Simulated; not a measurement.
# Cs4Ge2S8, a composed functional: a self-consistent calculation at fixed positions

Program: an electronic-structure code (development build), plane waves with its own PAW datasets. The cell is strained, with displaced atoms. It was generated, and needn't be a real material.

## Input

Lengths are in Å, energies in eV and positions fractional. Keys for the starting density, mixing and convergence are left out.

```yaml
crystal:
  lattice:
    - [-0.019331, 7.103267, 0.09163]
    - [7.512077, -3.570955, 0.044174]
    - [-2.24572, 3.453997, -7.827505]
  atoms:
    - { symbol: Cs, position: [0.162926, 0.042041, 0.710418] }
    - { symbol: Cs, position: [0.843233, 0.959705, 0.277635] }
    - { symbol: Cs, position: [0.415382, 0.67608, 0.841317] }
    - { symbol: Cs, position: [0.596152, 0.334099, 0.159227] }
    - { symbol: Ge, position: [0.169642, 0.621083, 0.313001] }
    - { symbol: Ge, position: [0.831966, 0.361656, 0.693145] }
    - { symbol: S, position: [0.312544, 0.89689, 0.267337] }
    - { symbol: S, position: [0.701108, 0.092583, 0.722656] }
    - { symbol: S, position: [0.127935, 0.352516, 0.11916] }
    - { symbol: S, position: [0.874594, 0.642763, 0.889709] }
    - { symbol: S, position: [0.29607, 0.63451, 0.467487] }
    - { symbol: S, position: [0.157675, 0.371327, 0.53437] }
    - { symbol: S, position: [0.670264, 0.367074, 0.536981] }
    - { symbol: S, position: [0.815986, 0.623201, 0.463761] }
kpoints:
  mp_grid: { grid: [3, 3, 3], shift: [0.0, 0.5, 0.5] }
magnetization:
  spin_polarized: false
scf:
  occupations: { method: fermi_dirac }
  lower_state_search: "off"
hamiltonian:
  pseudopotentials: { kind: paw }
  xc:
    exchange: { pbe: { weight: 1.0, kappa: 0.76, mu: 0.1112 } }
    correlation: { pbe: { weight: 1.0, beta: 0.0712 } }
basis:
  ecutwfc: 420
```

## Result

- Free energy: -37761.5781 eV per cell, -2697.2556 eV per atom (its zero depends on the PAW datasets)
- Energy extrapolated to zero smearing: -37761.5775 eV per cell
- Valence electrons: 112
- k-points at the start of the run: 14
- Spin: not polarised

Electrons near each atom are the smooth valence density's integral over a sphere (radii in Å: Cs 1.40, Ge 1.40, S 1.32). The spheres may overlap, only waves up to 11 Å⁻¹ are summed, and the values aren't ionic charges.

| Atom | Electrons |
|---|---|
| Cs 1 | 6.69 |
| Cs 2 | 6.70 |
| Cs 3 | 6.70 |
| Cs 4 | 6.70 |
| Ge 5 | 13.97 |
| Ge 6 | 13.67 |
| S 7 | 5.28 |
| S 8 | 5.37 |
| S 9 | 5.32 |
| S 10 | 5.26 |
| S 11 | 5.79 |
| S 12 | 5.37 |
| S 13 | 5.45 |
| S 14 | 5.32 |

Long-wave Fourier components of the smooth valence density, as its integral over the cell times exp(-iG·r), in electrons:

| h k l | d, Å | Re | Im |
|---|---|---|---|
| 0 0 1 | 7.844 | -18.7 | -0.16 |
| 0 1 0 | 7.192 | -22.7 | -0.69 |
| 0 1 -1 | 6.264 | -6.50 | -0.56 |
| 1 0 0 | 6.205 | 12.7 | 0.32 |
| 1 -1 1 | 6.151 | 13.9 | -0.80 |
| 1 -1 0 | 5.722 | -23.3 | 1.55 |
| 1 0 1 | 5.593 | -24.2 | 0.73 |
| 0 1 1 | 4.679 | 20.0 | 1.54 |
| 1 0 -1 | 4.365 | 11.1 | 0.77 |
| 1 -1 2 | 4.271 | 8.82 | -2.61 |
| 1 -2 1 | 4.098 | 8.15 | -0.25 |
| 1 1 0 | 4.080 | 12.0 | -0.40 |
| 0 1 -2 | 3.948 | 19.7 | 2.78 |
| 0 0 2 | 3.922 | -21.1 | -0.60 |

This state isn't known to be the ground state.
